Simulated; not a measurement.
# Mg8, r2SCAN: a self-consistent calculation at fixed positions

Program: an electronic-structure code (development build), plane waves with its own PAW datasets. The cell is disordered. It was generated, and needn't be a real material.

## Input

Lengths are in Å, energies in eV and positions fractional. Keys for the starting density, mixing and convergence are left out.

```yaml
crystal:
  lattice:
    - [6.236766, -1.230979, -0.724688]
    - [-1.512566, 5.51542, 1.519063]
    - [1.397875, -4.048056, 4.892037]
  atoms:
    - { symbol: Mg, position: [0.991973, 0.847039, 0.890121] }
    - { symbol: Mg, position: [0.016025, 0.233114, 0.380041] }
    - { symbol: Mg, position: [0.39186, 0.380486, 0.044258] }
    - { symbol: Mg, position: [0.578977, 0.96604, 0.140891] }
    - { symbol: Mg, position: [0.402444, 0.811425, 0.546164] }
    - { symbol: Mg, position: [0.813004, 0.270058, 0.839794] }
    - { symbol: Mg, position: [0.655115, 0.494093, 0.527039] }
    - { symbol: Mg, position: [0.069815, 0.716701, 0.245558] }
kpoints:
  mp_grid: { grid: [3, 4, 3], shift: [0.5, 0.5, 0.0] }
magnetization:
  spin_polarized: false
scf:
  occupations: { method: gaussian, width: 0.0229 }
  lower_state_search: "off"
hamiltonian:
  pseudopotentials: { kind: paw }
  xc: r2scan
basis:
  ecutwfc: 500
```

## Result

- Free energy: -15408.9544 eV per cell, -1926.1193 eV per atom (its zero depends on the PAW datasets)
- Energy extrapolated to zero smearing: -15408.9535 eV per cell
- Valence electrons: 80
- k-points at the start of the run: 18
- Spin: not polarised

Electrons near each atom are the smooth valence density's integral over a sphere (radii in Å: Mg 1.40). The spheres may overlap, only waves up to 11 Å⁻¹ are summed, and the values aren't ionic charges.

| Atom | Electrons |
|---|---|
| Mg 1 | 8.90 |
| Mg 2 | 8.91 |
| Mg 3 | 8.84 |
| Mg 4 | 8.92 |
| Mg 5 | 8.86 |
| Mg 6 | 8.87 |
| Mg 7 | 8.82 |
| Mg 8 | 8.90 |

Long-wave Fourier components of the smooth valence density, as its integral over the cell times exp(-iG·r), in electrons:

| h k l | d, Å | Re | Im |
|---|---|---|---|
| 0 0 1 | 5.824 | 2.29 | -7.10 |
| 1 0 0 | 5.681 | 2.20 | 4.82 |
| 0 1 0 | 4.860 | -0.25 | 1.96 |
| 1 -1 1 | 4.798 | 9.93 | -2.89 |
| 1 -1 0 | 4.756 | -6.90 | -0.58 |
| 0 1 -1 | 4.727 | 4.20 | -2.47 |
| 1 0 1 | 4.178 | -6.22 | -0.23 |
| 1 0 -1 | 3.964 | 11.0 | 0.68 |
| 0 1 1 | 3.180 | 8.39 | -5.35 |
| 1 -1 2 | 3.137 | 14.8 | 3.73 |
| 1 1 0 | 3.124 | 11.6 | -1.34 |
| 1 -1 -1 | 3.102 | -0.53 | -5.32 |
| 2 -1 1 | 3.099 | -12.1 | -20.8 |
| 0 1 -2 | 3.070 | -18.1 | -3.26 |

This state isn't known to be the ground state.
